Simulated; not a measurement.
# P2, r2SCAN: a self-consistent calculation at fixed positions

Program: an electronic-structure code (development build), plane waves with its own PAW datasets. The system is an isolated atom, molecule or cluster in a periodic box.

## Input

Lengths are in Å, energies in eV and positions fractional. Keys for the starting density, mixing and convergence are left out.

```yaml
crystal:
  lattice:
    - [9.803716, 0.0, 0.0]
    - [0.0, 9.803716, 0.0]
    - [0.0, 0.0, 9.803716]
  atoms:
    - { symbol: P, position: [0.5, 0.5, 0.364059512], spin: 2.0 }
    - { symbol: P, position: [0.5, 0.5, 0.635940488], spin: 0.0 }
kpoints:
  mp_grid: { grid: [1, 1, 1], shift: [0.0, 0.0, 0.0] }
magnetization:
  spin_polarized: true
scf:
  occupations: { method: fermi_dirac, width: 0.0199 }
hamiltonian:
  pseudopotentials: { kind: paw }
  xc: r2scan
basis:
  ecutwfc: 500
```

## Result

- Free energy: -1513.3236 eV per cell, -756.6618 eV per atom (its zero depends on the PAW datasets)
- Energy extrapolated to zero smearing: -1513.3236 eV per cell
- Valence electrons: 10
- k-points at the start of the run: 1
- Spin: collinear
- Total spin moment of the cell: about 0.0 μB

Electrons near each atom are the smooth valence density's integral over a sphere (radii in Å: P 1.39). The spheres may overlap, only waves up to 11 Å⁻¹ are summed, and the values aren't ionic charges. The spin moments are the program's own, from other spheres that don't overlap.

| Atom | Electrons | Spin moment, μB |
|---|---|---|
| P 1 | 3.78 | 1.14 |
| P 2 | 3.78 | -1.14 |

Long-wave Fourier components of the smooth valence density, as its integral over the cell times exp(-iG·r), in electrons:

| h k l | d, Å | Re | Im |
|---|---|---|---|
| 0 0 1 | 9.804 | -5.95 | 0.00 |
| 0 1 0 | 9.804 | -9.00 | 0.00 |
| 1 0 0 | 9.804 | -9.00 | 0.00 |
| 0 1 1 | 6.932 | 5.36 | 0.00 |
| 0 1 -1 | 6.932 | 5.36 | 0.00 |
| 1 0 1 | 6.932 | 5.36 | 0.00 |
| 1 0 -1 | 6.932 | 5.36 | 0.00 |
| 1 1 0 | 6.932 | 8.11 | 0.00 |
| 1 -1 0 | 6.932 | 8.11 | 0.00 |
| 1 1 1 | 5.660 | -4.83 | 0.00 |
| 1 1 -1 | 5.660 | -4.83 | 0.00 |
| 1 -1 1 | 5.660 | -4.83 | 0.00 |
| 1 -1 -1 | 5.660 | -4.83 | 0.00 |
| 0 0 2 | 4.902 | -0.81 | 0.00 |

This state isn't known to be the ground state.
